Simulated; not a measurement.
# TlO, PBE: a self-consistent calculation at fixed positions

Program: an electronic-structure code (development build), plane waves with its own PAW datasets. The cell is a known structure type with other elements put in, then strained and with its atoms displaced. It was generated, and needn't be a real material.

## Input

Lengths are in Å, energies in eV and positions fractional. Keys for the starting density, mixing and convergence are left out.

```yaml
crystal:
  lattice:
    - [-0.009608, 2.596868, 2.588874]
    - [2.592075, -0.002634, 2.5819]
    - [2.583242, 2.58106, 0.0062]
  atoms:
    - { symbol: Tl, position: [0.975889, 0.978736, 0.984635] }
    - { symbol: O, position: [0.484525, 0.510751, 0.437273] }
kpoints:
  mp_grid: { grid: [6, 6, 6], shift: [0.5, 0.0, 0.0] }
magnetization:
  spin_polarized: false
scf:
  occupations: { method: gaussian, width: 0.0194 }
  lower_state_search: "off"
hamiltonian:
  pseudopotentials: { kind: paw }
  xc: pbe
basis:
  ecutwfc: 420
```

## Result

- Free energy: -12009.9664 eV per cell, -6004.9832 eV per atom (its zero depends on the PAW datasets)
- Energy extrapolated to zero smearing: -12009.9663 eV per cell
- Valence electrons: 19
- k-points at the start of the run: 108
- Spin: not polarised

Electrons near each atom are the smooth valence density's integral over a sphere (radii in Å: Tl 1.40, O 0.95). The spheres may overlap, only waves up to 11 Å⁻¹ are summed, and the values aren't ionic charges.

| Atom | Electrons |
|---|---|
| Tl 1 | 11.12 |
| O 2 | 5.44 |

Long-wave Fourier components of the smooth valence density, as its integral over the cell times exp(-iG·r), in electrons:

| h k l | d, Å | Re | Im |
|---|---|---|---|
| 1 0 0 | 3.001 | 2.39 | 0.61 |
| 0 1 0 | 2.990 | 2.39 | 1.20 |
| 1 1 1 | 2.986 | 2.33 | 0.73 |
| 0 0 1 | 2.977 | 2.73 | -1.02 |
| 0 1 1 | 2.592 | 9.46 | 2.61 |
| 1 0 1 | 2.590 | 9.16 | 3.32 |
| 1 1 0 | 2.582 | 9.54 | 1.74 |
| 1 -1 0 | 1.839 | 5.80 | 0.48 |
| 2 1 1 | 1.833 | 5.01 | 2.92 |
| 1 0 -1 | 1.830 | 5.66 | -0.57 |
| 1 2 1 | 1.829 | 5.19 | 2.48 |
| 1 1 2 | 1.826 | 4.58 | 3.32 |
| 0 1 -1 | 1.824 | 5.47 | -1.01 |
| 2 0 1 | 1.567 | 0.45 | -0.20 |

This state isn't known to be the ground state.
